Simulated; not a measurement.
# Ti2O10Sn2, a composed functional: a self-consistent calculation at fixed positions

Program: an electronic-structure code (development build), plane waves with its own PAW datasets. The cell is a known structure type with other elements put in, at an estimated volume. It was generated, and needn't be a real material.

## Input

Lengths are in Å, energies in eV and positions fractional. Keys for the starting density, mixing and convergence are left out.

```yaml
crystal:
  lattice:
    - [6.64042655, 0.0, 0.0]
    - [0.0, 6.64042655, 0.0]
    - [0.0, 0.0, 4.26652986]
  atoms:
    - { symbol: Ti, position: [0.25, 0.25, 0.7824] }
    - { symbol: Ti, position: [0.75, 0.75, 0.2176] }
    - { symbol: O, position: [0.25, 0.25, 0.2077] }
    - { symbol: O, position: [0.75, 0.75, 0.7923] }
    - { symbol: Sn, position: [0.25, 0.75, 0.5] }
    - { symbol: Sn, position: [0.75, 0.25, 0.5] }
    - { symbol: O, position: [0.7731, 0.4446, 0.2861] }
    - { symbol: O, position: [0.0554, 0.7731, 0.2861] }
    - { symbol: O, position: [0.7269, 0.0554, 0.2861] }
    - { symbol: O, position: [0.4446, 0.7269, 0.2861] }
    - { symbol: O, position: [0.2269, 0.5554, 0.7139] }
    - { symbol: O, position: [0.9446, 0.2269, 0.7139] }
    - { symbol: O, position: [0.2731, 0.9446, 0.7139] }
    - { symbol: O, position: [0.5554, 0.2731, 0.7139] }
kpoints:
  mp_grid: { grid: [3, 3, 4], shift: [0.0, 0.0, 0.5] }
magnetization:
  spin_polarized: false
scf:
  occupations: { method: fermi_dirac, width: 0.1074 }
  lower_state_search: "off"
hamiltonian:
  pseudopotentials: { kind: paw }
  xc: { exchange: pbe, correlation: vwn5 }
basis:
  ecutwfc: 420
```

## Result

- Free energy: -22933.7544 eV per cell, -1638.1253 eV per atom (its zero depends on the PAW datasets)
- Energy extrapolated to zero smearing: -22933.4888 eV per cell
- Valence electrons: 112
- k-points at the start of the run: 6
- Spin: not polarised

Electrons near each atom are the smooth valence density's integral over a sphere (radii in Å: Ti 1.40, O 0.95, Sn 1.40). The spheres may overlap, only waves up to 11 Å⁻¹ are summed, and the values aren't ionic charges.

| Atom | Electrons |
|---|---|
| Ti 1 | 11.37 |
| Ti 2 | 11.37 |
| O 3 | 5.55 |
| O 4 | 5.55 |
| Sn 5 | 17.08 |
| Sn 6 | 17.08 |
| O 7 | 5.99 |
| O 8 | 5.99 |
| O 9 | 5.99 |
| O 10 | 5.99 |
| O 11 | 5.99 |
| O 12 | 5.99 |
| O 13 | 5.99 |
| O 14 | 5.99 |

Long-wave Fourier components of the smooth valence density, as its integral over the cell times exp(-iG·r), in electrons:

| h k l | d, Å | Re | Im |
|---|---|---|---|
| 1 1 0 | 4.696 | 6.61 | 0.00 |
| 1 -1 0 | 4.696 | -6.61 | 0.00 |
| 0 0 1 | 4.266 | -23.2 | 0.00 |
| 0 1 1 | 3.590 | 18.8 | 0.00 |
| 0 1 -1 | 3.590 | -18.8 | 0.00 |
| 1 0 1 | 3.590 | 18.8 | 0.00 |
| 1 0 -1 | 3.590 | -18.8 | 0.00 |
| 0 2 0 | 3.320 | -45.6 | 0.00 |
| 2 0 0 | 3.320 | -45.6 | 0.00 |
| 1 1 1 | 3.158 | -25.0 | 0.00 |
| 1 1 -1 | 3.158 | -25.0 | 0.00 |
| 1 -1 1 | 3.158 | 25.0 | 0.00 |
| 1 -1 -1 | 3.158 | 25.0 | 0.00 |
| 0 2 1 | 2.620 | 10.3 | 0.00 |

This state isn't known to be the ground state.
